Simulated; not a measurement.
# Al2Os2, HSE06: a self-consistent calculation at fixed positions

Program: an electronic-structure code (development build), plane waves with its own PAW datasets. The cell is a known structure type with other elements put in, then strained and with its atoms displaced. It was generated, and needn't be a real material.

## Input

Lengths are in Å, energies in eV and positions fractional. Keys for the starting density, mixing and convergence are left out.

```yaml
crystal:
  lattice:
    - [2.830638, 0.037353, 0.017598]
    - [-1.38297, 2.513989, -0.001667]
    - [-1.351534, 0.850348, 8.63946]
  atoms:
    - { symbol: Al, position: [0.409099, 0.661162, 0.125847] }
    - { symbol: Al, position: [0.644437, 0.386426, 0.878251] }
    - { symbol: Os, position: [0.890775, 0.162097, 0.631005] }
    - { symbol: Os, position: [0.139817, 0.883998, 0.360762] }
kpoints:
  mp_grid: { grid: [4, 4, 1], shift: [0, 0, 0] }
magnetization:
  spin_polarized: false
scf:
  occupations: { method: gaussian, width: 0.0125 }
hamiltonian:
  pseudopotentials: { kind: paw }
  xc: hse06
basis:
  ecutwfc: 420
```

## Result

The hybrid ran on the mesh above. Its free energy and density were then corrected to a 7×7×2 mesh, by adding the change that a PBE run showed between the two meshes.

- Free energy: -23847.1773 eV per cell, -5961.7943 eV per atom (its zero depends on the PAW datasets)
- Valence electrons: 38
- k-points at the start of the run: 10
- Spin: not polarised

Electrons near each atom are the smooth valence density's integral over a sphere (radii in Å: Al 1.40, Os 1.40). The spheres may overlap, only waves up to 11 Å⁻¹ are summed, and the values aren't ionic charges.

| Atom | Electrons |
|---|---|
| Al 1 | 2.44 |
| Al 2 | 2.34 |
| Os 3 | 14.73 |
| Os 4 | 14.80 |

Long-wave Fourier components of the smooth valence density, as its integral over the cell times exp(-iG·r), in electrons:

| h k l | d, Å | Re | Im |
|---|---|---|---|
| 0 0 1 | 8.645 | -16.1 | -0.56 |
| 0 0 2 | 4.323 | -3.09 | -0.17 |
| 0 0 3 | 2.882 | 13.7 | 1.14 |
| 0 1 0 | 2.519 | 9.13 | -1.30 |
| 1 0 0 | 2.490 | 9.99 | -0.95 |
| 0 1 1 | 2.488 | 2.26 | -0.27 |
| 1 0 -1 | 2.447 | 0.88 | -0.10 |
| 1 -1 -1 | 2.431 | 11.1 | 0.27 |
| 1 -1 0 | 2.405 | -1.15 | -0.06 |
| 0 1 -1 | 2.354 | -13.2 | 2.27 |
| 1 0 1 | 2.342 | -13.2 | 0.93 |
| 1 -1 -2 | 2.280 | -12.3 | 0.04 |
| 0 1 2 | 2.280 | -10.6 | 0.98 |
| 1 0 -2 | 2.239 | -9.65 | 1.43 |

This state isn't known to be the ground state.
